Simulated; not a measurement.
# LaAs, r2SCAN: a self-consistent calculation at fixed positions

Program: an electronic-structure code (development build), plane waves with its own PAW datasets. The cell is a known structure type with other elements put in, at an estimated volume. It was generated, and needn't be a real material.

## Input

Lengths are in Å, energies in eV and positions fractional. Keys for the starting density, mixing and convergence are left out.

```yaml
crystal:
  lattice:
    - [0.0, 3.009473, 3.009473]
    - [3.009473, 0.0, 3.009473]
    - [3.009473, 3.009473, 0.0]
  atoms:
    - { symbol: La, position: [0.0, 0.0, 0.0] }
    - { symbol: As, position: [0.5, 0.5, 0.5] }
kpoints:
  mp_grid: { grid: [5, 5, 5], shift: [0.0, 0.0, 0.0] }
magnetization:
  spin_polarized: false
scf:
  occupations: { method: gaussian, width: 0.0342 }
  lower_state_search: "off"
hamiltonian:
  pseudopotentials: { kind: paw }
  xc: r2scan
basis:
  ecutwfc: 500
```

## Result

- Free energy: -11132.7972 eV per cell, -5566.3986 eV per atom (its zero depends on the PAW datasets)
- Energy extrapolated to zero smearing: -11132.7966 eV per cell
- Valence electrons: 26
- k-points at the start of the run: 10
- Spin: not polarised

Electrons near each atom are the smooth valence density's integral over a sphere (radii in Å: La 1.40, As 1.40). The spheres may overlap, only waves up to 11 Å⁻¹ are summed, and the values aren't ionic charges.

| Atom | Electrons |
|---|---|
| La 1 | 8.21 |
| As 2 | 14.32 |

Long-wave Fourier components of the smooth valence density, as its integral over the cell times exp(-iG·r), in electrons:

| h k l | d, Å | Re | Im |
|---|---|---|---|
| 0 1 0 | 3.475 | -6.15 | 0.00 |
| 1 0 0 | 3.475 | -6.15 | 0.00 |
| 1 1 1 | 3.475 | -6.15 | 0.00 |
| 0 0 1 | 3.475 | -6.15 | 0.00 |
| 0 1 1 | 3.010 | 14.2 | 0.00 |
| 1 0 1 | 3.010 | 14.2 | 0.00 |
| 1 1 0 | 3.010 | 14.2 | 0.00 |
| 1 1 2 | 2.128 | 9.32 | 0.00 |
| 1 2 1 | 2.128 | 9.32 | 0.00 |
| 1 -1 0 | 2.128 | 9.32 | 0.00 |
| 2 1 1 | 2.128 | 9.32 | 0.00 |
| 0 1 -1 | 2.128 | 9.32 | 0.00 |
| 1 0 -1 | 2.128 | 9.32 | 0.00 |
| 1 2 2 | 1.815 | -5.43 | 0.00 |

This state isn't known to be the ground state.
